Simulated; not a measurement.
# Pd4Sb4Fe4, a composed functional: a self-consistent calculation at fixed positions

Program: an electronic-structure code (development build), plane waves with its own PAW datasets. The cell is a known structure type with other elements put in, at an estimated volume. It was generated, and needn't be a real material.

## Input

Lengths are in Å, energies in eV and positions fractional. Keys for the starting density, mixing and convergence are left out.

```yaml
crystal:
  lattice:
    - [6.381578, 0.0, 0.0]
    - [0.0, 6.381578, 0.0]
    - [0.0, 0.0, 6.381578]
  atoms:
    - { symbol: Pd, position: [0.0, 0.0, 0.0] }
    - { symbol: Pd, position: [0.5, 0.0, 0.5] }
    - { symbol: Pd, position: [0.5, 0.5, 0.0] }
    - { symbol: Pd, position: [0.0, 0.5, 0.5] }
    - { symbol: Sb, position: [0.374, 0.374, 0.374] }
    - { symbol: Sb, position: [0.126, 0.626, 0.874] }
    - { symbol: Sb, position: [0.874, 0.126, 0.626] }
    - { symbol: Sb, position: [0.626, 0.874, 0.126] }
    - { symbol: Fe, position: [0.62, 0.62, 0.62] }
    - { symbol: Fe, position: [0.88, 0.38, 0.12] }
    - { symbol: Fe, position: [0.12, 0.88, 0.38] }
    - { symbol: Fe, position: [0.38, 0.12, 0.88] }
kpoints:
  mp_grid: { grid: [3, 3, 3], shift: [0.0, 0.0, 0.0] }
magnetization:
  spin_polarized: false
scf:
  occupations: { method: tetrahedron }
  lower_state_search: "off"
hamiltonian:
  pseudopotentials: { kind: paw }
  xc: { exchange: r2scan, correlation: pbesol }
basis:
  ecutwfc: 500
```

## Result

- Free energy: -71956.1554 eV per cell, -5996.3463 eV per atom (its zero depends on the PAW datasets)
- Valence electrons: 196
- k-points at the start of the run: 4
- Spin: not polarised

Electrons near each atom are the smooth valence density's integral over a sphere (radii in Å: Pd 1.40, Sb 1.40, Fe 1.40). The spheres may overlap, only waves up to 11 Å⁻¹ are summed, and the values aren't ionic charges.

| Atom | Electrons |
|---|---|
| Pd 1 | 17.43 |
| Pd 2 | 17.43 |
| Pd 3 | 17.43 |
| Pd 4 | 17.43 |
| Sb 5 | 13.06 |
| Sb 6 | 13.06 |
| Sb 7 | 13.06 |
| Sb 8 | 13.06 |
| Fe 9 | 15.15 |
| Fe 10 | 15.15 |
| Fe 11 | 15.15 |
| Fe 12 | 15.15 |

Long-wave Fourier components of the smooth valence density, as its integral over the cell times exp(-iG·r), in electrons:

| h k l | d, Å | Re | Im |
|---|---|---|---|
| 0 1 1 | 4.513 | 0.00 | -4.10 |
| 0 1 -1 | 4.513 | 0.00 | -4.10 |
| 1 0 1 | 4.513 | 0.00 | -4.10 |
| 1 0 -1 | 4.513 | 0.00 | 4.10 |
| 1 1 0 | 4.513 | 0.00 | -4.10 |
| 1 -1 0 | 4.513 | 0.00 | -4.10 |
| 1 1 1 | 3.684 | 19.6 | -1.30 |
| 1 1 -1 | 3.684 | 19.6 | 1.30 |
| 1 -1 1 | 3.684 | 19.6 | 1.30 |
| 1 -1 -1 | 3.684 | 19.6 | -1.30 |
| 0 0 2 | 3.191 | 51.7 | 0.00 |
| 0 2 0 | 3.191 | 51.7 | 0.00 |
| 2 0 0 | 3.191 | 51.7 | 0.00 |
| 0 1 2 | 2.854 | 0.00 | 8.55 |

This state isn't known to be the ground state.
